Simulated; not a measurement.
# Mo2Zn2O8, PBE: a self-consistent calculation at fixed positions

Program: an electronic-structure code (development build), plane waves with its own PAW datasets. The cell is disordered. It was generated, and needn't be a real material.

## Input

Lengths are in Å, energies in eV and positions fractional. Keys for the starting density, mixing and convergence are left out.

```yaml
crystal:
  lattice:
    - [6.770192, 0.279682, 0.23148]
    - [-0.346571, 5.54152, 0.246794]
    - [-0.575535, -0.969105, 3.487665]
  atoms:
    - { symbol: Mo, position: [0.883395, 0.324037, 0.592961] }
    - { symbol: Mo, position: [0.921277, 0.782227, 0.296676] }
    - { symbol: Zn, position: [0.311278, 0.716955, 0.798378] }
    - { symbol: Zn, position: [0.186526, 0.400558, 0.185772] }
    - { symbol: O, position: [0.688774, 0.185555, 0.998584] }
    - { symbol: O, position: [0.531592, 0.001255, 0.608506] }
    - { symbol: O, position: [0.618281, 0.596512, 0.898883] }
    - { symbol: O, position: [0.407453, 0.28689, 0.602431] }
    - { symbol: O, position: [0.280961, 0.936929, 0.3586] }
    - { symbol: O, position: [0.543836, 0.678654, 0.410895] }
    - { symbol: O, position: [0.49249, 0.379004, 0.106379] }
    - { symbol: O, position: [0.589543, 0.918714, 0.127806] }
kpoints:
  mp_grid: { grid: [3, 4, 5], shift: [0.5, 0.0, 0.0] }
magnetization:
  spin_polarized: false
scf:
  occupations: { method: fermi_dirac }
  lower_state_search: "off"
hamiltonian:
  pseudopotentials: { kind: paw }
  xc: pbe
basis:
  ecutwfc: 420
```

## Result

- Free energy: -21053.3762 eV per cell, -1754.4480 eV per atom (its zero depends on the PAW datasets)
- Energy extrapolated to zero smearing: -21053.2092 eV per cell
- Valence electrons: 100
- k-points at the start of the run: 31
- Spin: not polarised

Electrons near each atom are the smooth valence density's integral over a sphere (radii in Å: Mo 1.40, Zn 1.40, O 0.95). The spheres may overlap, only waves up to 11 Å⁻¹ are summed, and the values aren't ionic charges.

| Atom | Electrons |
|---|---|
| Mo 1 | 12.19 |
| Mo 2 | 12.13 |
| Zn 3 | 11.29 |
| Zn 4 | 11.35 |
| O 5 | 5.46 |
| O 6 | 5.40 |
| O 7 | 5.43 |
| O 8 | 5.40 |
| O 9 | 5.44 |
| O 10 | 5.44 |
| O 11 | 5.42 |
| O 12 | 5.43 |

Long-wave Fourier components of the smooth valence density, as the integral over the cell of the density times exp(-iG·r), in electrons:

| h k l | d, Å | Re | Im |
|---|---|---|---|
| 1 0 0 | 6.709 | -13.2 | -0.69 |
| 0 1 0 | 5.425 | -8.25 | 3.75 |
| 1 -1 0 | 4.325 | -8.29 | 8.48 |
| 1 1 0 | 4.120 | -0.71 | 1.57 |
| 0 0 1 | 3.546 | -2.72 | -7.14 |
| 2 0 0 | 3.355 | 2.27 | 5.73 |
| 1 0 -1 | 3.338 | -5.70 | 8.35 |
| 0 1 -1 | 3.314 | -8.77 | 2.37 |
| 1 1 -1 | 3.101 | -7.75 | -5.06 |
| 1 0 1 | 2.965 | -7.14 | -7.72 |
| 2 -1 0 | 2.919 | 3.16 | -1.61 |
| 1 -1 1 | 2.857 | 0.54 | -9.46 |
| 2 1 0 | 2.792 | -0.06 | 2.02 |
| 0 2 0 | 2.713 | -13.2 | 14.5 |

This state isn't known to be the ground state.
